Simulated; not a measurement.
# DySi2, PBE: a self-consistent calculation at fixed positions

Program: an electronic-structure code (development build), plane waves with its own PAW datasets. The cell is a known structure type with other elements put in, then strained and with its atoms displaced. It was generated, and needn't be a real material.

## Input

Lengths are in Å, energies in eV and positions fractional. Keys for the starting density, mixing and convergence are left out.

```yaml
crystal:
  lattice:
    - [1.805543, 3.183391, -0.006502]
    - [-1.81813, 3.190658, 0.006803]
    - [-0.015539, 0.000203, 4.258245]
  atoms:
    - { symbol: Dy, position: [0.001161, 0.991032, 0.004391] }
    - { symbol: Si, position: [0.303788, 0.349834, 0.496371] }
    - { symbol: Si, position: [0.641017, 0.650343, 0.492895] }
kpoints:
  mp_grid: { grid: [6, 6, 4], shift: [0.5, 0.0, 0.0] }
magnetization:
  spin_polarized: false
scf:
  occupations: { method: fermi_dirac }
  lower_state_search: "off"
hamiltonian:
  pseudopotentials: { kind: paw }
  xc: pbe
basis:
  ecutwfc: 420
```

## Result

- Free energy: -11874.1318 eV per cell, -3958.0439 eV per atom (its zero depends on the PAW datasets)
- Energy extrapolated to zero smearing: -11873.8007 eV per cell
- Valence electrons: 28
- k-points at the start of the run: 72
- Spin: not polarised

Electrons near each atom are the smooth valence density's integral over a sphere (radii in Å: Dy 1.40, Si 1.40). The spheres may overlap, only waves up to 11 Å⁻¹ are summed, and the values aren't ionic charges.

| Atom | Electrons |
|---|---|
| Dy 1 | 18.10 |
| Si 2 | 4.26 |
| Si 3 | 4.26 |

Long-wave Fourier components of the smooth valence density, as the integral over the cell of the density times exp(-iG·r), in electrons:

| h k l | d, Å | Re | Im |
|---|---|---|---|
| 0 0 1 | 4.258 | 11.2 | -0.58 |
| 1 1 0 | 3.187 | 12.1 | 0.45 |
| 0 1 0 | 3.155 | 11.5 | 0.75 |
| 1 0 0 | 3.145 | 11.8 | -0.33 |
| 1 1 1 | 2.552 | 11.6 | 0.34 |
| 1 1 -1 | 2.551 | 11.6 | 0.93 |
| 0 1 1 | 2.543 | 11.9 | 0.34 |
| 1 0 -1 | 2.537 | 11.7 | 0.31 |
| 0 1 -1 | 2.527 | 11.7 | 0.90 |
| 1 0 1 | 2.522 | 11.6 | -0.26 |
| 0 0 2 | 2.129 | 9.60 | -0.48 |
| 1 2 0 | 1.836 | 7.46 | 0.77 |
| 2 1 0 | 1.830 | 7.42 | 0.23 |
| 1 -1 0 | 1.812 | 7.31 | -0.52 |

This state isn't known to be the ground state. Spin polarisation was switched off, and a magnetic state may lie much lower.
